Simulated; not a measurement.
# S6P2Tl2, B3LYP: a self-consistent calculation at fixed positions

Program: an electronic-structure code (development build), plane waves with its own PAW datasets. The cell is a known structure type with other elements put in, at an estimated volume. It was generated, and needn't be a real material.

## Input

Lengths are in Å, energies in eV and positions fractional. Keys for the starting density, mixing and convergence are left out.

```yaml
crystal:
  lattice:
    - [5.758209, 3.594643, 0.0]
    - [5.758209, -3.594643, 0.0]
    - [1.612678, -3.594643, -5.534219]
  atoms:
    - { symbol: S, position: [0.1818, 0.1349, 0.0469] }
    - { symbol: S, position: [0.8182, 0.8651, 0.9531] }
    - { symbol: P, position: [0.3455, 0.937, 0.4085] }
    - { symbol: P, position: [0.6545, 0.063, 0.5915] }
    - { symbol: S, position: [0.279, 0.221, 0.5] }
    - { symbol: S, position: [0.721, 0.779, 0.5] }
    - { symbol: S, position: [0.2905, 0.6485, 0.642] }
    - { symbol: S, position: [0.7095, 0.3515, 0.358] }
    - { symbol: Tl, position: [0.2715, 0.7285, 0.0] }
    - { symbol: Tl, position: [0.7285, 0.2715, 0.0] }
kpoints:
  mp_grid: { grid: [2, 2, 2], shift: [0, 0, 0] }
magnetization:
  spin_polarized: false
scf:
  occupations: { method: fermi_dirac }
hamiltonian:
  pseudopotentials: { kind: paw }
  xc: b3lyp
basis:
  ecutwfc: 420
```

## Result

The hybrid ran on the mesh above. Its free energy and density were then corrected to a 3×4×3 mesh, by adding the change that a BLYP run showed between the two meshes.

- Free energy: -29880.1932 eV per cell, -2988.0193 eV per atom (its zero depends on the PAW datasets)
- Valence electrons: 72
- k-points at the start of the run: 6
- Spin: not polarised

Electrons near each atom are the smooth valence density's integral over a sphere (radii in Å: S 1.32, P 1.39, Tl 1.40). The spheres may overlap, only waves up to 11 Å⁻¹ are summed, and the values aren't ionic charges.

| Atom | Electrons |
|---|---|
| S 1 | 5.48 |
| S 2 | 5.48 |
| P 3 | 5.27 |
| P 4 | 5.27 |
| S 5 | 5.42 |
| S 6 | 5.42 |
| S 7 | 5.46 |
| S 8 | 5.46 |
| Tl 9 | 11.36 |
| Tl 10 | 11.36 |

Long-wave Fourier components of the smooth valence density, as the integral over the cell of the density times exp(-iG·r), in electrons:

| h k l | d, Å | Re | Im |
|---|---|---|---|
| 0 1 1 | 5.669 | -7.07 | 0.00 |
| 1 0 0 | 5.669 | -7.07 | 0.00 |
| 0 0 1 | 5.534 | 8.94 | 0.00 |
| 1 1 0 | 5.528 | 15.2 | 0.00 |
| 0 1 0 | 4.984 | 5.54 | 0.00 |
| 1 0 -1 | 4.984 | 5.54 | 0.00 |
| 1 1 1 | 4.609 | 12.4 | 0.00 |
| 1 -1 -1 | 3.595 | -4.03 | 0.00 |
| 1 1 -1 | 3.457 | 22.3 | 0.00 |
| 1 0 1 | 3.385 | 5.60 | 0.00 |
| 0 1 2 | 3.385 | 5.59 | 0.00 |
| 1 2 1 | 3.382 | -9.35 | 0.00 |
| 2 1 0 | 3.382 | -9.35 | 0.00 |
| 1 -1 0 | 3.015 | -9.76 | 0.00 |

This state isn't known to be the ground state.
